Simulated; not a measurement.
# CaF6Ti, r2SCAN +U: a self-consistent calculation at fixed positions

Program: an electronic-structure code (development build), plane waves with its own PAW datasets. The cell is strained, with displaced atoms. It was generated, and needn't be a real material.

## Input

Lengths are in Å, energies in eV and positions fractional. Keys for the starting density, mixing and convergence are left out.

```yaml
crystal:
  lattice:
    - [2.94777, 1.700306, 4.813635]
    - [-2.950974, 1.703304, 4.814536]
    - [-2.946775, -5.109097, 0.002279]
  atoms:
    - { symbol: Ca, position: [0.00778, 0.493348, 0.505488] }
    - { symbol: F, position: [0.465995, 0.723214, 0.231124] }
    - { symbol: F, position: [0.950017, 0.231558, 0.715054] }
    - { symbol: F, position: [0.958527, 0.231245, 0.235358] }
    - { symbol: F, position: [0.534202, 0.279314, 0.766112] }
    - { symbol: F, position: [0.041628, 0.767344, 0.767829] }
    - { symbol: F, position: [0.035766, 0.77061, 0.274987] }
    - { symbol: Ti, position: [0.010209, 0.995935, 0.006127] }
kpoints:
  mp_grid: { grid: [4, 4, 4], shift: [0.0, 0.5, 0.5] }
magnetization:
  spin_polarized: true
scf:
  occupations: { method: gaussian, width: 0.057 }
hamiltonian:
  pseudopotentials: { kind: paw }
  xc: r2scan
  hubbard:
    projectors: all-electron-ortho-atomic
    sites: [{ species: Ti, l: d, u_eff: 3.1 }]
basis:
  ecutwfc: 500
```

## Result

- Free energy: -9194.8625 eV per cell, -1149.3578 eV per atom (its zero depends on the PAW datasets)
- Energy extrapolated to zero smearing: -9194.8625 eV per cell
- Valence electrons: 64
- k-points at the start of the run: 32
- Spin: collinear, with every site's spin moment under 0.01 μB

Electrons near each atom are the smooth valence density's integral over a sphere (radii in Å: Ca 1.40, F 0.96, Ti 1.40). The spheres may overlap, only waves up to 11 Å⁻¹ are summed, and the values aren't ionic charges.

| Atom | Electrons |
|---|---|
| Ca 1 | 8.55 |
| F 2 | 6.74 |
| F 3 | 6.74 |
| F 4 | 6.74 |
| F 5 | 6.74 |
| F 6 | 6.74 |
| F 7 | 6.74 |
| Ti 8 | 11.29 |

Eigenvalues of the Hubbard occupation matrices (spin up; spin down):

- Ti 8 3d: 0.12 0.13 0.14 0.25 0.25; 0.12 0.13 0.14 0.25 0.25

Long-wave Fourier components of the smooth valence density, as its integral over the cell times exp(-iG·r), in electrons:

| h k l | d, Å | Re | Im |
|---|---|---|---|
| 0 0 1 | 4.819 | 1.87 | -0.13 |
| 0 1 0 | 4.818 | 2.34 | -0.09 |
| 1 1 0 | 4.815 | 16.4 | -0.10 |
| 1 0 -1 | 4.814 | 1.90 | -0.11 |
| 1 0 0 | 4.172 | 27.3 | -0.33 |
| 0 1 1 | 4.171 | 27.1 | 0.32 |
| 1 1 -1 | 4.170 | 27.2 | 0.07 |
| 0 1 -1 | 2.952 | 1.41 | 1.64 |
| 1 1 1 | 2.950 | 2.22 | -0.07 |
| 1 -1 -1 | 2.949 | 1.40 | -0.50 |
| 1 2 0 | 2.949 | 2.47 | -0.43 |
| 1 0 -2 | 2.949 | 1.46 | -0.01 |
| 2 1 -1 | 2.947 | 2.48 | -0.76 |
| 1 0 1 | 2.517 | -2.79 | -0.62 |

This state isn't known to be the ground state.
